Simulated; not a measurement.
# Rh6Cr6As6, r2SCAN: a self-consistent calculation at fixed positions

Program: an electronic-structure code (development build), plane waves with its own PAW datasets. The cell is disordered. It was generated, and needn't be a real material.

## Input

Lengths are in Å, energies in eV and positions fractional. Keys for the starting density, mixing and convergence are left out.

```yaml
crystal:
  lattice:
    - [6.915384, 0.660874, -1.142625]
    - [0.135412, 6.298021, -0.25595]
    - [-0.299347, -0.022877, 6.105706]
  atoms:
    - { symbol: Rh, position: [0.779755, 0.863011, 0.853347] }
    - { symbol: Rh, position: [0.942897, 0.282137, 0.533707] }
    - { symbol: Rh, position: [0.544818, 0.585355, 0.869884] }
    - { symbol: Rh, position: [0.568945, 0.331032, 0.398556] }
    - { symbol: Rh, position: [0.182807, 0.431766, 0.864736] }
    - { symbol: Rh, position: [0.055963, 0.684468, 0.156496] }
    - { symbol: Cr, position: [0.981901, 0.804605, 0.553893] }
    - { symbol: Cr, position: [0.774515, 0.026824, 0.239078] }
    - { symbol: Cr, position: [0.738913, 0.619964, 0.267443] }
    - { symbol: Cr, position: [0.524613, 0.856596, 0.487724] }
    - { symbol: Cr, position: [0.283324, 0.557233, 0.517669] }
    - { symbol: Cr, position: [0.417915, 0.119731, 0.053495] }
    - { symbol: As, position: [0.092168, 0.011034, 0.979815] }
    - { symbol: As, position: [0.401307, 0.20521, 0.667612] }
    - { symbol: As, position: [0.951533, 0.323018, 0.119589] }
    - { symbol: As, position: [0.301158, 0.887156, 0.742013] }
    - { symbol: As, position: [0.191727, 0.072189, 0.364529] }
    - { symbol: As, position: [0.731007, 0.247592, 0.796651] }
kpoints:
  mp_grid: { grid: [3, 3, 3], shift: [0.0, 0.5, 0.5] }
magnetization:
  spin_polarized: false
scf:
  occupations: { method: fermi_dirac }
  lower_state_search: "off"
hamiltonian:
  pseudopotentials: { kind: paw }
  xc: r2scan
basis:
  ecutwfc: 500
```

## Result

- Free energy: -87960.1726 eV per cell, -4886.6763 eV per atom (its zero depends on the PAW datasets)
- Energy extrapolated to zero smearing: -87959.8412 eV per cell
- Valence electrons: 276
- k-points at the start of the run: 14
- Spin: not polarised

Electrons near each atom are the smooth valence density's integral over a sphere (radii in Å: Rh 1.40, Cr 1.40, As 1.40). The spheres may overlap, only waves up to 11 Å⁻¹ are summed, and the values aren't ionic charges.

| Atom | Electrons |
|---|---|
| Rh 1 | 16.58 |
| Rh 2 | 16.55 |
| Rh 3 | 16.46 |
| Rh 4 | 16.54 |
| Rh 5 | 16.46 |
| Rh 6 | 16.58 |
| Cr 7 | 13.54 |
| Cr 8 | 13.59 |
| Cr 9 | 13.51 |
| Cr 10 | 13.47 |
| Cr 11 | 13.69 |
| Cr 12 | 13.64 |
| As 13 | 14.87 |
| As 14 | 15.08 |
| As 15 | 14.77 |
| As 16 | 14.96 |
| As 17 | 14.72 |
| As 18 | 14.73 |

Long-wave Fourier components of the smooth valence density, as its integral over the cell times exp(-iG·r), in electrons:

| h k l | d, Å | Re | Im |
|---|---|---|---|
| 1 0 0 | 6.837 | 8.89 | -1.47 |
| 0 1 0 | 6.257 | 12.9 | -13.5 |
| 0 0 1 | 5.975 | -3.80 | 11.7 |
| 1 0 -1 | 5.046 | -2.17 | 26.1 |
| 1 1 0 | 4.904 | 2.53 | 2.02 |
| 1 -1 0 | 4.373 | 4.50 | -8.69 |
| 0 1 -1 | 4.366 | 2.85 | 1.48 |
| 0 1 1 | 4.278 | 2.07 | 1.95 |
| 1 1 -1 | 4.139 | -4.66 | -6.59 |
| 1 0 1 | 4.099 | 31.0 | -16.4 |
| 1 -1 -1 | 3.746 | 22.7 | -0.14 |
| 1 1 1 | 3.518 | -12.9 | 7.48 |
| 2 0 0 | 3.418 | 1.91 | -2.63 |
| 1 -1 1 | 3.346 | -5.39 | 1.59 |

This state isn't known to be the ground state.
